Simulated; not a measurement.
# K2TeBr6, PBE: a self-consistent calculation at fixed positions

Program: an electronic-structure code (development build), plane waves with its own PAW datasets. The cell is a known structure type with other elements put in, at an estimated volume, with no exact symmetry. It was generated, and needn't be a real material.

## Input

Lengths are in Å, energies in eV and positions fractional. Keys for the starting density, mixing and convergence are left out.

```yaml
crystal:
  lattice:
    - [0.03322505, 5.37740553, 5.50172804]
    - [5.29585763, 0.11895638, 5.4159967]
    - [5.35193969, 5.34775625, 0.06287433]
  atoms:
    - { symbol: K, position: [0.281812, 0.24383, 0.236927] }
    - { symbol: K, position: [0.733387, 0.79063, 0.751406] }
    - { symbol: Te, position: [0.032596, 0.013439, 0.978007] }
    - { symbol: Br, position: [0.750835, 0.284599, 0.21153] }
    - { symbol: Br, position: [0.284289, 0.688055, 0.250336] }
    - { symbol: Br, position: [0.274231, 0.791892, 0.707461] }
    - { symbol: Br, position: [0.690895, 0.244279, 0.771244] }
    - { symbol: Br, position: [0.237847, 0.257772, 0.747702] }
    - { symbol: Br, position: [0.756363, 0.766613, 0.232984] }
kpoints:
  mp_grid: { grid: [3, 3, 3], shift: [0.0, 0.0, 0.0] }
magnetization:
  spin_polarized: false
scf:
  occupations: { method: fermi_dirac }
hamiltonian:
  pseudopotentials: { kind: paw }
  xc: pbe
basis:
  ecutwfc: 420
```

## Result

- Free energy: -26762.9550 eV per cell, -2973.6617 eV per atom (its zero depends on the PAW datasets)
- Energy extrapolated to zero smearing: -26762.9546 eV per cell
- Valence electrons: 76
- k-points at the start of the run: 14
- Spin: not polarised

Electrons near each atom are the smooth valence density's integral over a sphere (radii in Å: K 1.40, Te 1.40, Br 1.40). The spheres may overlap, only waves up to 11 Å⁻¹ are summed, and the values aren't ionic charges.

| Atom | Electrons |
|---|---|
| K 1 | 7.79 |
| K 2 | 7.78 |
| Te 3 | 13.89 |
| Br 4 | 6.06 |
| Br 5 | 6.02 |
| Br 6 | 6.07 |
| Br 7 | 6.02 |
| Br 8 | 6.14 |
| Br 9 | 6.05 |

Long-wave Fourier components of the smooth valence density, as its integral over the cell times exp(-iG·r), in electrons:

| h k l | d, Å | Re | Im |
|---|---|---|---|
| 1 1 1 | 6.255 | 13.7 | -1.94 |
| 1 0 0 | 6.201 | 7.52 | -2.58 |
| 0 0 1 | 6.158 | 15.3 | 1.72 |
| 0 1 0 | 6.071 | 14.2 | -1.81 |
| 1 1 0 | 5.426 | 8.10 | -1.12 |
| 0 1 1 | 5.307 | 9.23 | 2.87 |
| 1 0 1 | 5.301 | 9.38 | 1.87 |
| 2 1 1 | 3.845 | 14.5 | -9.56 |
| 1 0 -1 | 3.803 | 13.7 | -0.54 |
| 1 2 1 | 3.785 | 13.6 | 1.17 |
| 1 1 2 | 3.783 | 14.9 | -3.44 |
| 0 1 -1 | 3.740 | 13.6 | -8.99 |
| 1 -1 0 | 3.719 | 14.9 | -0.22 |
| 2 2 1 | 3.284 | 8.56 | -5.27 |

This state isn't known to be the ground state.
